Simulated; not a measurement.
# CaB, PBE: a self-consistent calculation at fixed positions

Program: an electronic-structure code (development build), plane waves with its own PAW datasets. The cell is a known structure type with other elements put in, then strained and with its atoms displaced. It was generated, and needn't be a real material.

## Input

Lengths are in Å, energies in eV and positions fractional. Keys for the starting density, mixing and convergence are left out.

```yaml
crystal:
  lattice:
    - [-0.008921, 2.449094, 2.481413]
    - [2.511144, -0.032432, 2.504924]
    - [2.493528, 2.45499, -0.014816]
  atoms:
    - { symbol: Ca, position: [0.502673, 0.544223, 0.482577] }
    - { symbol: B, position: [0.944805, 0.005616, 0.032748] }
kpoints:
  mp_grid: { grid: [6, 6, 6], shift: [0.5, 0.5, 0.0] }
magnetization:
  spin_polarized: false
scf:
  occupations: { method: fermi_dirac }
  lower_state_search: "off"
hamiltonian:
  pseudopotentials: { kind: paw }
  xc: pbe
basis:
  ecutwfc: 420
```

## Result

- Free energy: -1969.8010 eV per cell, -984.9005 eV per atom (its zero depends on the PAW datasets)
- Energy extrapolated to zero smearing: -1969.7626 eV per cell
- Valence electrons: 13
- k-points at the start of the run: 108
- Spin: not polarised

Electrons near each atom are the smooth valence density's integral over a sphere (radii in Å: Ca 1.40, B 1.15). The spheres may overlap, only waves up to 11 Å⁻¹ are summed, and the values aren't ionic charges.

| Atom | Electrons |
|---|---|
| Ca 1 | 8.89 |
| B 2 | 2.51 |

Long-wave Fourier components of the smooth valence density, as its integral over the cell times exp(-iG·r), in electrons:

| h k l | d, Å | Re | Im |
|---|---|---|---|
| 0 1 0 | 2.906 | -4.03 | 1.48 |
| 0 0 1 | 2.878 | -4.21 | -0.87 |
| 1 0 0 | 2.869 | -4.29 | 0.53 |
| 1 1 1 | 2.855 | -4.11 | 1.14 |
| 0 1 1 | 2.507 | 5.58 | -1.02 |
| 1 1 0 | 2.500 | 5.41 | -1.03 |
| 1 0 1 | 2.468 | 5.53 | 0.56 |
| 1 2 1 | 1.773 | 2.87 | -1.29 |
| 0 1 -1 | 1.770 | 2.94 | -1.06 |
| 1 -1 0 | 1.768 | 3.03 | 0.84 |
| 1 0 -1 | 1.767 | 3.10 | -0.24 |
| 1 1 2 | 1.749 | 3.08 | -0.24 |
| 2 1 1 | 1.743 | 2.99 | -0.47 |
| 0 2 1 | 1.517 | -1.83 | 0.88 |

This state isn't known to be the ground state.
